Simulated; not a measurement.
# Nd2Pd2P2, PBE: a self-consistent calculation at fixed positions

Program: an electronic-structure code (development build), plane waves with its own PAW datasets. The cell is strained, with displaced atoms. It was generated, and needn't be a real material.

## Input

Lengths are in Å, energies in eV and positions fractional. Keys for the starting density, mixing and convergence are left out.

```yaml
crystal:
  lattice:
    - [2.064294, 3.582203, -0.01843]
    - [-2.090196, 3.597157, -0.019829]
    - [0.002547, -0.040192, 7.566199]
  atoms:
    - { symbol: Nd, position: [0.954881, 0.040159, 0.485504] }
    - { symbol: Nd, position: [0.981666, 0.049856, 0.976447] }
    - { symbol: Pd, position: [0.680246, 0.658897, 0.770042] }
    - { symbol: Pd, position: [0.258987, 0.386272, 0.246049] }
    - { symbol: P, position: [0.302542, 0.339242, 0.756165] }
    - { symbol: P, position: [0.663328, 0.665631, 0.254027] }
kpoints:
  mp_grid: { grid: [5, 5, 3], shift: [0.5, 0.0, 0.0] }
magnetization:
  spin_polarized: true
scf:
  occupations: { method: fermi_dirac, width: 0.0199 }
hamiltonian:
  pseudopotentials: { kind: paw }
  xc: pbe
basis:
  ecutwfc: 420
```

## Result

- Free energy: -30125.2546 eV per cell, -5020.8758 eV per atom (its zero depends on the PAW datasets)
- Energy extrapolated to zero smearing: -30125.2516 eV per cell
- Valence electrons: 74
- k-points at the start of the run: 38
- Spin: collinear
- Total spin moment of the cell: about 6.2 μB

Electrons near each atom are the smooth valence density's integral over a sphere (radii in Å: Nd 1.40, Pd 1.40, P 1.39). The spheres may overlap, only waves up to 11 Å⁻¹ are summed, and the values aren't ionic charges. The spin moments are the program's own, from other spheres that don't overlap.

| Atom | Electrons | Spin moment, μB |
|---|---|---|
| Nd 1 | 11.59 | 3.10 |
| Nd 2 | 11.69 | 3.02 |
| Pd 3 | 17.71 | -0.06 |
| Pd 4 | 17.70 | -0.05 |
| P 5 | 4.98 | -0.05 |
| P 6 | 5.04 | -0.04 |

Long-wave Fourier components of the smooth valence density, as its integral over the cell times exp(-iG·r), in electrons:

| h k l | d, Å | Re | Im |
|---|---|---|---|
| 0 0 1 | 7.566 | 2.50 | 0.55 |
| 0 0 2 | 3.783 | -15.7 | 7.11 |
| 0 1 0 | 3.607 | -4.37 | -2.04 |
| 1 1 0 | 3.590 | -2.02 | -2.36 |
| 1 0 0 | 3.585 | 7.21 | 1.71 |
| 0 1 -1 | 3.263 | 13.3 | -2.45 |
| 1 1 -1 | 3.256 | -18.1 | -3.71 |
| 0 1 1 | 3.248 | -15.8 | 3.59 |
| 1 0 -1 | 3.245 | 19.1 | 3.46 |
| 1 0 1 | 3.233 | -20.0 | -3.90 |
| 1 1 1 | 3.230 | 15.6 | -1.48 |
| 0 1 -2 | 2.618 | 26.3 | -5.96 |
| 1 1 -2 | 2.618 | 20.6 | -1.78 |
| 1 0 -2 | 2.608 | 19.3 | 2.02 |

This state isn't known to be the ground state. An open f shell has many self-consistent states, and a run often ends in a higher one.
